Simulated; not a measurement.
# Ag3Ca3P3, r2SCAN: a self-consistent calculation at fixed positions

Program: an electronic-structure code (development build), plane waves with its own PAW datasets. The cell is a known structure type with other elements put in, then strained and with its atoms displaced. It was generated, and needn't be a real material.

## Input

Lengths are in Å, energies in eV and positions fractional. Keys for the starting density, mixing and convergence are left out.

```yaml
crystal:
  lattice:
    - [7.157527, -0.035844, -0.066669]
    - [-3.609806, 6.12975, 0.011525]
    - [-0.039517, -0.014927, 4.213368]
  atoms:
    - { symbol: Ag, position: [0.242063, 0.019581, 0.06496] }
    - { symbol: Ag, position: [0.749253, 0.693057, 0.963176] }
    - { symbol: Ag, position: [0.036868, 0.320067, 0.959093] }
    - { symbol: Ca, position: [0.587639, 0.997499, 0.478856] }
    - { symbol: Ca, position: [0.399639, 0.413271, 0.562815] }
    - { symbol: Ca, position: [0.959315, 0.550128, 0.491119] }
    - { symbol: P, position: [0.259462, 0.620956, 0.989614] }
    - { symbol: P, position: [0.679513, 0.346428, 0.022394] }
    - { symbol: P, position: [0.027277, 0.042449, 0.553205] }
kpoints:
  mp_grid: { grid: [3, 3, 4], shift: [0.0, 0.5, 0.0] }
magnetization:
  spin_polarized: false
scf:
  occupations: { method: cold, width: 0.0608 }
  lower_state_search: "off"
hamiltonian:
  pseudopotentials: { kind: paw }
  xc: r2scan
basis:
  ecutwfc: 500
```

## Result

- Free energy: -30557.8492 eV per cell, -3395.3166 eV per atom (its zero depends on the PAW datasets)
- Energy extrapolated to zero smearing: -30557.8492 eV per cell
- Valence electrons: 102
- k-points at the start of the run: 19
- Spin: not polarised

Electrons near each atom are the smooth valence density's integral over a sphere (radii in Å: Ag 1.40, Ca 1.40, P 1.39). The spheres may overlap, only waves up to 11 Å⁻¹ are summed, and the values aren't ionic charges.

| Atom | Electrons |
|---|---|
| Ag 1 | 18.07 |
| Ag 2 | 18.20 |
| Ag 3 | 18.72 |
| Ca 4 | 8.38 |
| Ca 5 | 8.59 |
| Ca 6 | 8.63 |
| P 7 | 5.56 |
| P 8 | 4.79 |
| P 9 | 4.50 |

Long-wave Fourier components of the smooth valence density, as the integral over the cell of the density times exp(-iG·r), in electrons:

| h k l | d, Å | Re | Im |
|---|---|---|---|
| 1 -1 0 | 6.203 | 9.06 | -5.42 |
| 1 0 0 | 6.148 | 13.6 | -3.53 |
| 0 1 0 | 6.112 | -4.45 | -4.71 |
| 0 0 1 | 4.213 | 26.2 | 3.51 |
| 2 -1 0 | 3.578 | -7.86 | 10.7 |
| 1 -2 0 | 3.556 | -15.7 | -20.5 |
| 1 1 0 | 3.525 | -25.6 | -20.2 |
| 1 0 -1 | 3.508 | 19.4 | -6.10 |
| 1 -1 -1 | 3.506 | 20.1 | -10.7 |
| 0 1 -1 | 3.480 | 0.88 | 10.2 |
| 1 -1 1 | 3.465 | 3.53 | 0.56 |
| 0 1 1 | 3.457 | 2.29 | -9.54 |
| 1 0 1 | 3.444 | 8.64 | -1.15 |
| 2 -2 0 | 3.102 | -3.04 | -16.8 |

This state isn't known to be the ground state.
